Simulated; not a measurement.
# F6ZrV, PBE with spin-orbit coupling: a self-consistent calculation at fixed positions

Program: an electronic-structure code (development build), plane waves with its own PAW datasets. The cell is strained, with displaced atoms. It was generated, and needn't be a real material.

## Input

Lengths are in Å, energies in eV and positions fractional. Keys for the starting density, mixing and convergence are left out.

```yaml
crystal:
  lattice:
    - [0.024783, 3.832827, 4.091785]
    - [4.139628, -0.002651, 4.119219]
    - [4.062033, 3.782666, 0.074943]
  atoms:
    - { symbol: F, position: [0.237919, 0.774809, 0.259712] }
    - { symbol: F, position: [0.227285, 0.790448, 0.742046] }
    - { symbol: F, position: [0.774299, 0.249552, 0.728148] }
    - { symbol: F, position: [0.779289, 0.256124, 0.237877] }
    - { symbol: F, position: [0.255842, 0.243763, 0.769734] }
    - { symbol: F, position: [0.742269, 0.762951, 0.270044] }
    - { symbol: Zr, position: [0.98006, 0.016627, 0.990345] }
    - { symbol: V, position: [0.485445, 0.524086, 0.507091], spin: 2, spin_axis: [0.73176, 0.68143, 0.0135] }
kpoints:
  mp_grid: { grid: [4, 4, 4], shift: [0.0, 0.0, 0.5] }
magnetization:
  noncollinear: true
  spin_orbit: true
scf:
  occupations: { method: fermi_dirac }
hamiltonian:
  pseudopotentials: { kind: paw_fr }
  xc: pbe
basis:
  ecutwfc: 420
```

## Result

- Free energy: -11955.9153 eV per cell, -1494.4894 eV per atom (its zero depends on the PAW datasets)
- Energy extrapolated to zero smearing: -11955.9146 eV per cell
- Valence electrons: 67
- k-points at the start of the run: 64
- Spin: spinor wavefunctions
- Total spin moment of the cell: about (2.2, 2.0, 0.0) μB

Electrons near each atom are the smooth valence density's integral over a sphere (radii in Å: F 0.96, Zr 1.40, V 1.40). The spheres may overlap, only waves up to 11 Å⁻¹ are summed, and the values aren't ionic charges. The spin moments are the program's own, under a smooth weight round each atom that overlaps its neighbours', so an atom can show some of a neighbour's spin and they needn't add up to the total.

| Atom | Electrons | Spin moment (x, y, z), μB |
|---|---|---|
| F 1 | 6.81 | 0.15, 0.14, 0.00 |
| F 2 | 6.78 | 0.09, 0.08, 0.00 |
| F 3 | 6.89 | 0.12, 0.11, 0.00 |
| F 4 | 6.74 | 0.05, 0.05, 0.00 |
| F 5 | 6.75 | 0.08, 0.07, 0.00 |
| F 6 | 6.77 | 0.10, 0.09, 0.00 |
| Zr 7 | 11.03 | 0.06, 0.06, 0.00 |
| V 8 | 12.57 | 1.72, 1.60, 0.03 |

Long-wave Fourier components of the smooth valence density, as its integral over the cell times exp(-iG·r), in electrons:

| h k l | d, Å | Re | Im |
|---|---|---|---|
| 0 1 0 | 4.636 | 1.15 | 0.41 |
| 1 1 1 | 4.633 | -3.20 | 1.70 |
| 1 0 0 | 4.601 | 0.89 | -0.09 |
| 0 0 1 | 4.522 | -3.22 | 0.85 |
| 0 1 1 | 4.087 | 29.4 | -3.51 |
| 1 1 0 | 4.067 | 29.5 | -3.73 |
| 1 0 1 | 3.809 | 28.6 | 0.84 |
| 1 2 1 | 2.920 | 3.07 | 0.57 |
| 1 0 -1 | 2.847 | 2.86 | 0.16 |
| 1 -1 0 | 2.805 | 3.10 | 1.80 |
| 2 1 1 | 2.797 | 2.56 | 2.38 |
| 1 1 2 | 2.768 | 2.35 | -2.32 |
| 0 1 -1 | 2.763 | 2.47 | -3.79 |
| 0 2 1 | 2.470 | -0.80 | 1.84 |

This state isn't known to be the ground state.
